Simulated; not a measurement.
# Ir6Sc2B2, r2SCAN +U: a self-consistent calculation at fixed positions

Program: an electronic-structure code (development build), plane waves with its own PAW datasets. The cell is strained, with displaced atoms. It was generated, and needn't be a real material.

## Input

Lengths are in Å, energies in eV and positions fractional. Keys for the starting density, mixing and convergence are left out.

```yaml
crystal:
  lattice:
    - [3.846237, -0.057112, -3.916367]
    - [-0.000179, 3.933583, 0.056933]
    - [3.965223, 0.056754, 4.035353]
  atoms:
    - { symbol: Ir, position: [0.243375, 0.497687, 0.797487] }
    - { symbol: Ir, position: [0.759035, 0.548888, 0.198623] }
    - { symbol: Ir, position: [0.020951, 0.973074, 0.508637] }
    - { symbol: Ir, position: [0.463695, 0.974696, 0.004833] }
    - { symbol: Ir, position: [0.268991, 0.565827, 0.256546] }
    - { symbol: Ir, position: [0.769853, 0.479984, 0.728198] }
    - { symbol: Sc, position: [0.997336, 0.990351, 0.966747] }
    - { symbol: Sc, position: [0.54876, 0.997065, 0.542547] }
    - { symbol: B, position: [0.970074, 0.538869, 0.445023] }
    - { symbol: B, position: [0.517757, 0.4928, 0.98887] }
kpoints:
  mp_grid: { grid: [4, 5, 3], shift: [0.5, 0.0, 0.0] }
magnetization:
  spin_polarized: false
scf:
  occupations: { method: fermi_dirac }
  lower_state_search: "off"
hamiltonian:
  pseudopotentials: { kind: paw }
  xc: r2scan
  hubbard:
    projectors: all-electron-ortho-atomic
    sites: [{ species: Ir, l: d, u: 2.39, j: 0.65 }]
basis:
  ecutwfc: 500
```

## Result

- Free energy: -76277.2802 eV per cell, -7627.7280 eV per atom (its zero depends on the PAW datasets)
- Energy extrapolated to zero smearing: -76277.2225 eV per cell
- Valence electrons: 130
- k-points at the start of the run: 30
- Spin: not polarised

Electrons near each atom are the smooth valence density's integral over a sphere (radii in Å: Ir 1.40, Sc 1.40, B 1.15). The spheres may overlap, only waves up to 11 Å⁻¹ are summed, and the values aren't ionic charges.

| Atom | Electrons |
|---|---|
| Ir 1 | 16.79 |
| Ir 2 | 17.07 |
| Ir 3 | 16.79 |
| Ir 4 | 16.95 |
| Ir 5 | 16.73 |
| Ir 6 | 16.81 |
| Sc 7 | 10.27 |
| Sc 8 | 9.98 |
| B 9 | 4.84 |
| B 10 | 5.03 |

Eigenvalues of the Hubbard occupation matrices (for one spin):

- Ir 1 5d: 0.73 0.75 0.80 0.83 0.90
- Ir 2 5d: 0.72 0.75 0.82 0.85 0.91
- Ir 3 5d: 0.73 0.76 0.82 0.83 0.90
- Ir 4 5d: 0.71 0.73 0.82 0.84 0.91
- Ir 5 5d: 0.72 0.73 0.82 0.83 0.92
- Ir 6 5d: 0.75 0.77 0.82 0.82 0.90

Long-wave Fourier components of the smooth valence density, as its integral over the cell times exp(-iG·r), in electrons:

| h k l | d, Å | Re | Im |
|---|---|---|---|
| 0 0 1 | 5.656 | 6.60 | 4.02 |
| 1 0 0 | 5.487 | 2.17 | -1.59 |
| 1 0 -1 | 3.973 | -11.6 | -7.11 |
| 0 1 0 | 3.932 | -11.6 | 12.1 |
| 1 0 1 | 3.904 | -14.4 | -1.59 |
| 0 1 1 | 3.259 | 4.38 | 3.35 |
| 1 -1 0 | 3.228 | -3.31 | -2.85 |
| 0 1 -1 | 3.199 | -13.3 | -1.88 |
| 1 1 0 | 3.166 | 2.12 | -2.01 |
| 1 -1 -1 | 2.836 | -3.51 | 2.14 |
| 0 0 2 | 2.828 | -2.14 | -3.31 |
| 1 -1 1 | 2.772 | -3.67 | 0.10 |
| 1 1 1 | 2.770 | -6.15 | -5.27 |
| 1 1 -1 | 2.756 | -5.04 | -3.26 |

This state isn't known to be the ground state.
